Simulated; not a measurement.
# Ta6B8, LDA: a self-consistent calculation at fixed positions

Program: an electronic-structure code (development build), plane waves with its own PAW datasets. The cell is a slab in vacuum. It was generated, and needn't be a real material.

## Input

Lengths are in Å, energies in eV and positions fractional. Keys for the starting density, mixing and convergence are left out.

```yaml
crystal:
  lattice:
    - [8.11934, 0.0, 0.0]
    - [-0.401403, 2.929395, 0.0]
    - [0.0, 0.0, 22.8943017]
  atoms:
    - { symbol: Ta, position: [0.439219, 0.257414, 0.4623255] }
    - { symbol: Ta, position: [0.559012, 0.368012, 0.60497925] }
    - { symbol: Ta, position: [0.654476, 0.810081, 0.37127143] }
    - { symbol: Ta, position: [0.765369, 0.927203, 0.51232189] }
    - { symbol: Ta, position: [0.103305, 0.565233, 0.48648525] }
    - { symbol: Ta, position: [0.226325, 0.70746, 0.62872858] }
    - { symbol: B, position: [0.938322, 0.987637, 0.42258904] }
    - { symbol: B, position: [0.056294, 0.091294, 0.56555429] }
    - { symbol: B, position: [0.151774, 0.09014, 0.40971201] }
    - { symbol: B, position: [0.271791, 0.207827, 0.54992117] }
    - { symbol: B, position: [0.81587, 0.428439, 0.43264211] }
    - { symbol: B, position: [0.939085, 0.502922, 0.57664816] }
    - { symbol: B, position: [0.280684, 0.637206, 0.39882172] }
    - { symbol: B, position: [0.399223, 0.73487, 0.54055896] }
kpoints:
  mp_grid: { grid: [3, 6, 1], shift: [0.5, 0.0, 0.0] }
magnetization:
  spin_polarized: false
scf:
  occupations: { method: gaussian, width: 0.0325 }
  lower_state_search: "off"
hamiltonian:
  pseudopotentials: { kind: paw }
  xc: lda
efield:
  axis: 3
  dipole_correction: true
  amplitude: 0.158
basis:
  ecutwfc: 420
```

## Result

- Free energy: -59287.8674 eV per cell, -4234.8477 eV per atom (its zero depends on the PAW datasets)
- Energy extrapolated to zero smearing: -59287.8634 eV per cell
- Valence electrons: 102
- k-points at the start of the run: 10
- Spin: not polarised

Electrons near each atom are the smooth valence density's integral over a sphere (radii in Å: Ta 1.40, B 1.15). The spheres may overlap, only waves up to 11 Å⁻¹ are summed, and the values aren't ionic charges.

| Atom | Electrons |
|---|---|
| Ta 1 | 11.35 |
| Ta 2 | 11.06 |
| Ta 3 | 11.04 |
| Ta 4 | 11.26 |
| Ta 5 | 11.60 |
| Ta 6 | 11.20 |
| B 7 | 3.18 |
| B 8 | 3.39 |
| B 9 | 3.15 |
| B 10 | 3.41 |
| B 11 | 3.15 |
| B 12 | 2.94 |
| B 13 | 2.82 |
| B 14 | 3.21 |

Long-wave Fourier components of the smooth valence density, as the integral over the cell of the density times exp(-iG·r), in electrons:

| h k l | d, Å | Re | Im |
|---|---|---|---|
| 0 0 1 | 22.894 | -87.1 | 2.98 |
| 0 0 2 | 11.447 | 51.1 | -3.77 |
| 1 0 0 | 8.044 | -8.99 | -3.04 |
| 0 0 3 | 7.631 | -13.8 | 1.60 |
| 1 0 1 | 7.589 | 15.7 | 2.92 |
| 1 0 -1 | 7.589 | -4.02 | 2.06 |
| 1 0 2 | 6.582 | -10.2 | -1.25 |
| 1 0 -2 | 6.582 | 13.3 | -1.10 |
| 0 0 4 | 5.724 | -7.83 | 2.54 |
| 1 0 3 | 5.536 | -4.46 | -0.99 |
| 1 0 -3 | 5.536 | -12.7 | 0.70 |
| 1 0 4 | 4.664 | 18.8 | 2.06 |
| 1 0 -4 | 4.664 | 3.83 | -0.23 |
| 0 0 5 | 4.579 | 9.35 | -6.72 |

This state isn't known to be the ground state.
